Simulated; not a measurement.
# As2Co2Na2Ge, PBEsol: a self-consistent calculation at fixed positions

Program: an electronic-structure code (development build), plane waves with its own PAW datasets. The cell is a crystal's, with a point defect. It was generated, and needn't be a real material.

## Input

Lengths are in Å, energies in eV and positions fractional. Keys for the starting density, mixing and convergence are left out.

```yaml
crystal:
  lattice:
    - [4.498375, -0.009095, 0.142271]
    - [-0.009095, 4.351771, -0.088889]
    - [0.229657, -0.143486, 7.252574]
  atoms:
    - { symbol: As, position: [0.234736, 0.260856, 0.22333] }
    - { symbol: As, position: [0.75455, 0.75112, 0.796208] }
    - { symbol: Co, position: [0.748911, 0.234678, 0.994524], spin: 3, spin_axis: [1.0, 0.0, 0.0] }
    - { symbol: Co, position: [0.251439, 0.757002, 0.000487], spin: 3, spin_axis: [-0.5, 0.86602, 0.0] }
    - { symbol: Na, position: [0.281417, 0.251242, 0.637313] }
    - { symbol: Na, position: [0.727746, 0.749635, 0.36217] }
    - { symbol: Ge, position: [0.806231, 0.738342, 0.049056] }
kpoints:
  mp_grid: { grid: [4, 4, 3], shift: [0.5, 0.0, 0.5] }
magnetization:
  noncollinear: true
  spin_orbit: false
scf:
  occupations: { method: fermi_dirac }
hamiltonian:
  pseudopotentials: { kind: paw }
  xc: pbesol
basis:
  ecutwfc: 420
```

## Result

- Free energy: -27012.1260 eV per cell, -3858.8751 eV per atom (its zero depends on the PAW datasets)
- Energy extrapolated to zero smearing: -27012.0221 eV per cell
- Valence electrons: 96
- k-points at the start of the run: 24
- Spin: spinor wavefunctions
- Total spin moment of the cell: about (1.5, -0.9, 0.0) μB

Electrons near each atom are the smooth valence density's integral over a sphere (radii in Å: As 1.40, Co 1.39, Na 1.40, Ge 1.40). The spheres may overlap, only waves up to 11 Å⁻¹ are summed, and the values aren't ionic charges. The spin moments are the program's own, under a smooth weight round each atom that overlaps its neighbours', so an atom can show some of a neighbour's spin and they needn't add up to the total.

| Atom | Electrons | Spin moment (x, y, z), μB |
|---|---|---|
| As 1 | 13.81 | 0.02, -0.01, 0.00 |
| As 2 | 14.78 | 0.02, -0.01, 0.00 |
| Co 3 | 16.75 | 0.66, -0.38, 0.00 |
| Co 4 | 16.85 | 0.66, -0.38, 0.00 |
| Na 5 | 8.19 | 0.01, 0.00, 0.00 |
| Na 6 | 8.40 | 0.01, -0.01, 0.00 |
| Ge 7 | 14.71 | 0.01, -0.01, 0.00 |

Long-wave Fourier components of the smooth valence density, as its integral over the cell times exp(-iG·r), in electrons:

| h k l | d, Å | Re | Im |
|---|---|---|---|
| 0 0 1 | 7.237 | 39.9 | -3.86 |
| 1 0 0 | 4.492 | 2.83 | 11.0 |
| 0 1 0 | 4.349 | 0.37 | 11.6 |
| 1 0 1 | 3.929 | -3.80 | 9.00 |
| 0 1 -1 | 3.796 | 8.66 | 10.7 |
| 1 0 -1 | 3.713 | 13.9 | 13.2 |
| 0 1 1 | 3.664 | -6.14 | 12.7 |
| 0 0 2 | 3.619 | 13.7 | -2.93 |
| 1 -1 0 | 3.128 | 17.1 | -2.35 |
| 1 1 0 | 3.121 | -17.8 | 3.93 |
| 1 -1 1 | 2.950 | -18.4 | -5.86 |
| 1 0 2 | 2.909 | -15.2 | 6.46 |
| 1 1 1 | 2.882 | 18.3 | 6.33 |
| 1 1 -1 | 2.850 | 21.3 | -0.41 |

This state isn't known to be the ground state.
